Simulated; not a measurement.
# Cl2B2N2H10, r2SCAN: a self-consistent calculation at fixed positions

Program: an electronic-structure code (development build), plane waves with its own PAW datasets. The cell comes from a database entry, at a slightly scaled volume.

## Input

Lengths are in Å, energies in eV and positions fractional. Keys for the starting density, mixing and convergence are left out.

```yaml
crystal:
  lattice:
    - [3.364622, 2.973168, 0.0]
    - [3.364622, -2.973168, 0.0]
    - [0.0, 0.0, -8.323968]
  atoms:
    - { symbol: Cl, position: [0.65433, 0.34567, 0.15496] }
    - { symbol: Cl, position: [0.34567, 0.65433, 0.65496] }
    - { symbol: B, position: [0.8555, 0.1445, 0.9748] }
    - { symbol: B, position: [0.1445, 0.8555, 0.4748] }
    - { symbol: "N", position: [0.1028, 0.8972, 0.0465] }
    - { symbol: "N", position: [0.8972, 0.1028, 0.5465] }
    - { symbol: H, position: [0.97, 0.316, 0.908] }
    - { symbol: H, position: [0.03, 0.684, 0.408] }
    - { symbol: H, position: [0.684, 0.03, 0.908] }
    - { symbol: H, position: [0.316, 0.97, 0.408] }
    - { symbol: H, position: [0.212899, 0.787101, 0.951919] }
    - { symbol: H, position: [0.787101, 0.212899, 0.451919] }
    - { symbol: H, position: [0.011496, 0.7436, 0.116048] }
    - { symbol: H, position: [0.988504, 0.2564, 0.616048] }
    - { symbol: H, position: [0.2564, 0.988504, 0.116048] }
    - { symbol: H, position: [0.7436, 0.011496, 0.616048] }
kpoints:
  mp_grid: { grid: [4, 4, 2], shift: [0.5, 0.5, 0.0] }
magnetization:
  spin_polarized: false
scf:
  occupations: { method: fermi_dirac }
  lower_state_search: "off"
hamiltonian:
  pseudopotentials: { kind: paw }
  xc: r2scan
basis:
  ecutwfc: 500
```

## Result

- Free energy: -3417.2288 eV per cell, -213.5768 eV per atom (its zero depends on the PAW datasets)
- Energy extrapolated to zero smearing: -3417.2288 eV per cell
- Valence electrons: 40
- k-points at the start of the run: 12
- Spin: not polarised

Electrons near each atom are the smooth valence density's integral over a sphere (radii in Å: Cl 1.28, B 1.15, N 1.02, H 0.66). The spheres may overlap, only waves up to 11 Å⁻¹ are summed, and the values aren't ionic charges.

| Atom | Electrons |
|---|---|
| Cl 1 | 6.31 |
| Cl 2 | 6.31 |
| B 3 | 3.76 |
| B 4 | 3.76 |
| N 5 | 5.60 |
| N 6 | 5.60 |
| H 7 | 0.87 |
| H 8 | 0.87 |
| H 9 | 0.87 |
| H 10 | 0.87 |
| H 11 | 0.93 |
| H 12 | 0.93 |
| H 13 | 0.94 |
| H 14 | 0.94 |
| H 15 | 0.94 |
| H 16 | 0.94 |

Long-wave Fourier components of the smooth valence density, as its integral over the cell times exp(-iG·r), in electrons:

| h k l | d, Å | Re | Im |
|---|---|---|---|
| 0 1 0 | 4.456 | 6.10 | 0.00 |
| 1 0 0 | 4.456 | 6.10 | 0.00 |
| 0 0 2 | 4.162 | 9.74 | -11.2 |
| 0 1 1 | 3.929 | -2.92 | -1.92 |
| 0 1 -1 | 3.929 | 2.92 | -1.92 |
| 1 0 1 | 3.929 | 2.92 | 1.92 |
| 1 0 -1 | 3.929 | -2.92 | 1.92 |
| 1 1 0 | 3.365 | 19.2 | 0.00 |
| 0 1 2 | 3.042 | 8.36 | 1.24 |
| 0 1 -2 | 3.042 | 8.36 | -1.24 |
| 1 0 2 | 3.042 | 8.36 | 1.24 |
| 1 0 -2 | 3.042 | 8.36 | -1.24 |
| 1 -1 0 | 2.973 | -4.22 | 0.00 |
| 1 -1 1 | 2.800 | -9.58 | -6.99 |

This state isn't known to be the ground state.
